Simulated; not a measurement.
# Ni2Ge6Y2Pd4Ca2, PBE: a self-consistent calculation at fixed positions

Program: an electronic-structure code (development build), plane waves with its own PAW datasets. The cell is a stack of two films. It was generated, and needn't be a real material.

## Input

Lengths are in Å, energies in eV and positions fractional. Keys for the starting density, mixing and convergence are left out.

```yaml
crystal:
  lattice:
    - [4.211681, 0.077041, 0.029363]
    - [-0.077649, -3.974025, 0.001817]
    - [0.15098, -0.009269, 20.657867]
  atoms:
    - { symbol: Ni, position: [0.642858, 0.871726, 0.111457] }
    - { symbol: Ge, position: [0.649542, 0.401794, 0.052566] }
    - { symbol: "Y", position: [0.142803, 0.436453, 0.165597] }
    - { symbol: Ge, position: [0.122622, 0.951423, 0.056837] }
    - { symbol: Ge, position: [0.159511, 0.890755, 0.283829] }
    - { symbol: Ni, position: [0.100635, 0.882116, 0.388047] }
    - { symbol: Ge, position: [0.623904, 0.916223, 0.218637] }
    - { symbol: "Y", position: [0.606224, 0.426724, 0.32243] }
    - { symbol: Ge, position: [0.137902, 0.406053, 0.451112] }
    - { symbol: Ge, position: [0.562905, 0.867149, 0.452011] }
    - { symbol: Pd, position: [0.887418, 0.200222, 0.559236] }
    - { symbol: Pd, position: [0.432734, 0.67109, 0.801567] }
    - { symbol: Pd, position: [0.389081, 0.645435, 0.573243] }
    - { symbol: Pd, position: [0.977767, 0.121486, 0.795835] }
    - { symbol: Ca, position: [0.9161, 0.731915, 0.688138] }
    - { symbol: Ca, position: [0.398788, 0.158313, 0.907262] }
kpoints:
  mp_grid: { grid: [4, 5, 1], shift: [0.0, 0.0, 0.5] }
magnetization:
  spin_polarized: false
scf:
  occupations: { method: fermi_dirac }
  lower_state_search: "off"
hamiltonian:
  pseudopotentials: { kind: paw }
  xc: pbe
basis:
  ecutwfc: 420
```

## Result

- Free energy: -76677.0733 eV per cell, -4792.3171 eV per atom (its zero depends on the PAW datasets)
- Energy extrapolated to zero smearing: -76676.9276 eV per cell
- Valence electrons: 234
- k-points at the start of the run: 11
- Spin: not polarised

Electrons near each atom are the smooth valence density's integral over a sphere (radii in Å: Ni 1.38, Ge 1.40, Y 1.40, Pd 1.40, Ca 1.40). The spheres may overlap, only waves up to 11 Å⁻¹ are summed, and the values aren't ionic charges.

| Atom | Electrons |
|---|---|
| Ni 1 | 18.18 |
| Ge 2 | 13.01 |
| Y 3 | 8.96 |
| Ge 4 | 12.99 |
| Ge 5 | 13.37 |
| Ni 6 | 18.05 |
| Ge 7 | 13.32 |
| Y 8 | 8.90 |
| Ge 9 | 13.01 |
| Ge 10 | 12.91 |
| Pd 11 | 17.11 |
| Pd 12 | 17.16 |
| Pd 13 | 17.08 |
| Pd 14 | 17.19 |
| Ca 15 | 8.40 |
| Ca 16 | 8.37 |

Long-wave Fourier components of the smooth valence density, as its integral over the cell times exp(-iG·r), in electrons:

| h k l | d, Å | Re | Im |
|---|---|---|---|
| 0 0 1 | 20.656 | -17.2 | -24.0 |
| 0 0 2 | 10.328 | 4.70 | -5.76 |
| 0 0 3 | 6.885 | -32.3 | -32.8 |
| 0 0 4 | 5.164 | -4.98 | -48.7 |
| 1 0 0 | 4.209 | -0.52 | -7.28 |
| 1 0 1 | 4.136 | -16.4 | 18.1 |
| 0 0 5 | 4.131 | 21.8 | -10.0 |
| 1 0 -1 | 4.113 | -19.9 | 9.51 |
| 0 1 0 | 3.972 | 29.4 | 28.6 |
| 1 0 2 | 3.917 | 25.1 | 8.13 |
| 0 1 1 | 3.901 | 24.8 | -26.8 |
| 0 1 -1 | 3.900 | -5.37 | 10.2 |
| 1 0 -2 | 3.878 | -34.2 | -8.34 |
| 0 1 2 | 3.709 | -5.28 | -9.21 |

This state isn't known to be the ground state.
